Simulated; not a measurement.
# EuC2Ti, PBE +U: a self-consistent calculation at fixed positions

Program: an electronic-structure code (development build), plane waves with its own PAW datasets. The cell is a known structure type with other elements put in, at an estimated volume. It was generated, and needn't be a real material.

## Input

Lengths are in Å, energies in eV and positions fractional. Keys for the starting density, mixing and convergence are left out.

```yaml
crystal:
  lattice:
    - [-3.72335039, 0.0, 0.0]
    - [0.0, -2.35329963, 3.15415516]
    - [0.0, 2.35329963, 3.15415516]
  atoms:
    - { symbol: Eu, position: [0.0, 0.0, 0.0], spin: 7.0 }
    - { symbol: C, position: [0.5, 0.145, 0.453], spin: 0.0 }
    - { symbol: C, position: [0.5, 0.453, 0.145], spin: 0.0 }
    - { symbol: Ti, position: [0.5, 0.622, 0.622], spin: 1.0 }
kpoints:
  mp_grid: { grid: [5, 5, 5], shift: [0.5, 0.5, 0.5] }
magnetization:
  spin_polarized: true
scf:
  occupations: { method: cold, width: 0.0534 }
  lower_state_search: "off"
hamiltonian:
  pseudopotentials: { kind: paw }
  xc: pbe
  hubbard:
    projectors: all-electron-ortho-atomic
    sites: [{ species: Eu, l: f, u_eff: 5.27 }]
basis:
  ecutwfc: 420
```

## Result

- Free energy: -11767.2747 eV per cell, -2941.8187 eV per atom (its zero depends on the PAW datasets)
- Energy extrapolated to zero smearing: -11767.2744 eV per cell
- Valence electrons: 37
- k-points at the start of the run: 27
- Spin: collinear
- Total spin moment of the cell: about 6.7 μB

Electrons near each atom are the smooth valence density's integral over a sphere (radii in Å: Eu 1.40, C 1.06, Ti 1.40). The spheres may overlap, only waves up to 11 Å⁻¹ are summed, and the values aren't ionic charges. The spin moments are the program's own, from other spheres that don't overlap.

| Atom | Electrons | Spin moment, μB |
|---|---|---|
| Eu 1 | 15.02 | 6.67 |
| C 2 | 4.14 | -0.04 |
| C 3 | 4.14 | -0.04 |
| Ti 4 | 11.60 | -0.05 |

Eigenvalues of the Hubbard occupation matrices (spin up; spin down):

- Eu 1 4f: 0.94 0.95 0.97 0.98 0.98 0.98 0.99; 0.00 0.00 0.00 0.00 0.00 0.00 0.01

Long-wave Fourier components of the smooth valence density, as its integral over the cell times exp(-iG·r), in electrons:

| h k l | d, Å | Re | Im |
|---|---|---|---|
| 0 0 1 | 3.772 | 4.54 | 2.85 |
| 0 1 0 | 3.772 | 4.54 | 2.85 |
| 1 0 0 | 3.723 | -2.76 | 0.00 |
| 0 1 1 | 3.154 | 6.33 | -4.75 |
| 1 0 1 | 2.650 | 14.1 | -2.38 |
| 1 0 -1 | 2.650 | 14.1 | 2.38 |
| 1 1 0 | 2.650 | 14.1 | -2.38 |
| 1 -1 0 | 2.650 | 14.1 | 2.38 |
| 1 1 1 | 2.407 | 10.4 | 3.99 |
| 1 -1 -1 | 2.407 | 10.4 | -3.99 |
| 0 1 -1 | 2.353 | 11.8 | 0.00 |
| 1 1 -1 | 1.989 | 2.21 | 0.00 |
| 1 -1 1 | 1.989 | 2.21 | 0.00 |
| 0 1 2 | 1.920 | 9.64 | 4.12 |

This state isn't known to be the ground state.
